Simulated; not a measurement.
# Ba2Ti2O6, r2SCAN +U: a self-consistent calculation at fixed positions

Program: an electronic-structure code (development build), plane waves with its own PAW datasets. The cell matches entry 2100858 of the Crystallography Open Database, at 1.019 times its volume per atom.

## Input

Lengths are in Å, energies in eV and positions fractional. Keys for the starting density, mixing and convergence are left out.

```yaml
crystal:
  lattice:
    - [4.02501054, 0.0, 0.0]
    - [0.0, 4.02501054, 0.0]
    - [0.0, 0.0, 8.0866505]
  atoms:
    - { symbol: Ba, position: [0.0, 0.0, 0.0] }
    - { symbol: Ba, position: [0.0, 0.0, 0.5] }
    - { symbol: Ti, position: [0.5, 0.5, 0.241] }
    - { symbol: Ti, position: [0.5, 0.5, 0.741] }
    - { symbol: O, position: [0.5, 0.5, 0.008] }
    - { symbol: O, position: [0.5, 0.5, 0.508] }
    - { symbol: O, position: [0.5, 0.0, 0.2575] }
    - { symbol: O, position: [0.5, 0.0, 0.7575] }
    - { symbol: O, position: [0.0, 0.5, 0.2575] }
    - { symbol: O, position: [0.0, 0.5, 0.7575] }
kpoints:
  mp_grid: { grid: [5, 5, 3], shift: [0.0, 0.0, 0.0] }
magnetization:
  spin_polarized: true
scf:
  occupations: { method: tetrahedron }
hamiltonian:
  pseudopotentials: { kind: paw }
  xc: r2scan
  hubbard:
    projectors: all-electron-ortho-atomic
    sites: [{ species: Ti, l: d, u_eff: 3.0 }]
basis:
  ecutwfc: 500
```

## Result

- Free energy: -20362.4692 eV per cell, -2036.2469 eV per atom (its zero depends on the PAW datasets)
- Valence electrons: 80
- k-points at the start of the run: 12
- Spin: collinear, with every site's spin moment under 0.01 μB

Electrons near each atom are the smooth valence density's integral over a sphere (radii in Å: Ba 1.40, Ti 1.40, O 0.95). The spheres may overlap, only waves up to 11 Å⁻¹ are summed, and the values aren't ionic charges.

| Atom | Electrons |
|---|---|
| Ba 1 | 7.43 |
| Ba 2 | 7.43 |
| Ti 3 | 11.52 |
| Ti 4 | 11.52 |
| O 5 | 5.75 |
| O 6 | 5.75 |
| O 7 | 5.74 |
| O 8 | 5.74 |
| O 9 | 5.74 |
| O 10 | 5.74 |

Long-wave Fourier components of the smooth valence density, as its integral over the cell times exp(-iG·r), in electrons:

| h k l | d, Å | Re | Im |
|---|---|---|---|
| 0 0 2 | 4.043 | -16.8 | -1.06 |
| 0 1 0 | 4.025 | -16.9 | 0.00 |
| 1 0 0 | 4.025 | -16.9 | 0.00 |
| 0 1 2 | 2.853 | 10.9 | 2.48 |
| 0 1 -2 | 2.853 | 10.9 | -2.48 |
| 1 0 2 | 2.853 | 10.9 | 2.48 |
| 1 0 -2 | 2.853 | 10.9 | -2.48 |
| 1 1 0 | 2.846 | 10.9 | 0.00 |
| 1 -1 0 | 2.846 | 10.9 | 0.00 |
| 1 1 2 | 2.327 | 14.5 | -3.46 |
| 1 1 -2 | 2.327 | 14.5 | 3.46 |
| 1 -1 2 | 2.327 | 14.5 | -3.46 |
| 1 -1 -2 | 2.327 | 14.5 | 3.46 |
| 0 0 4 | 2.022 | 29.6 | -1.48 |

This state isn't known to be the ground state.
